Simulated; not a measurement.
# Se4Pt2S, a composed functional: a self-consistent calculation at fixed positions

Program: an electronic-structure code (development build), plane waves with its own PAW datasets. The cell is a crystal's, with a point defect. It was generated, and needn't be a real material.

## Input

Lengths are in Å, energies in eV and positions fractional. Keys for the starting density, mixing and convergence are left out.

```yaml
crystal:
  lattice:
    - [5.90156, 3.160101, -0.139919]
    - [-2.012098, 3.237889, 0.085939]
    - [-0.152416, 0.045935, 5.112994]
  atoms:
    - { symbol: Se, position: [0.147294, 0.439429, 0.257192] }
    - { symbol: Se, position: [0.665957, 0.059487, 0.265135] }
    - { symbol: Se, position: [0.341585, 0.991852, 0.78525] }
    - { symbol: Se, position: [0.822808, 0.468601, 0.747913] }
    - { symbol: Pt, position: [0.012539, 0.029987, 0.992596] }
    - { symbol: Pt, position: [0.558605, 0.548079, 0.991917] }
    - { symbol: S, position: [0.538471, 0.568997, 0.407452] }
kpoints:
  mp_grid: { grid: [3, 5, 4], shift: [0.0, 0.0, 0.5] }
magnetization:
  spin_polarized: false
scf:
  occupations: { method: cold, width: 0.0971 }
  lower_state_search: "off"
hamiltonian:
  pseudopotentials: { kind: paw }
  xc: { exchange: r2scan, correlation: pbe }
basis:
  ecutwfc: 500
```

## Result

- Free energy: -47881.9909 eV per cell, -6840.2844 eV per atom (its zero depends on the PAW datasets)
- Energy extrapolated to zero smearing: -47881.9916 eV per cell
- Valence electrons: 106
- k-points at the start of the run: 30
- Spin: not polarised

Electrons near each atom are the smooth valence density's integral over a sphere (radii in Å: Se 1.40, Pt 1.40, S 1.32). The spheres may overlap, only waves up to 11 Å⁻¹ are summed, and the values aren't ionic charges.

| Atom | Electrons |
|---|---|
| Se 1 | 15.16 |
| Se 2 | 15.57 |
| Se 3 | 15.09 |
| Se 4 | 15.40 |
| Pt 5 | 17.16 |
| Pt 6 | 17.61 |
| S 7 | 5.94 |

Long-wave Fourier components of the smooth valence density, as its integral over the cell times exp(-iG·r), in electrons:

| h k l | d, Å | Re | Im |
|---|---|---|---|
| 1 0 0 | 6.676 | -3.82 | 7.41 |
| 0 0 1 | 5.106 | 26.9 | -1.17 |
| 1 0 -1 | 4.137 | 2.51 | 0.42 |
| 1 0 1 | 3.980 | 2.49 | -0.50 |
| 0 1 0 | 3.801 | -2.60 | -7.97 |
| 1 -1 0 | 3.397 | 0.81 | 0.89 |
| 2 0 0 | 3.338 | 2.48 | -12.6 |
| 1 1 0 | 3.218 | 2.33 | -15.7 |
| 0 1 1 | 3.114 | -1.51 | 2.27 |
| 0 1 -1 | 2.988 | 10.0 | -0.21 |
| 1 -1 -1 | 2.908 | -15.3 | -0.95 |
| 2 0 -1 | 2.847 | 52.8 | -1.57 |
| 1 -1 1 | 2.754 | 50.3 | -4.34 |
| 2 0 1 | 2.744 | -20.7 | -6.98 |

This state isn't known to be the ground state.
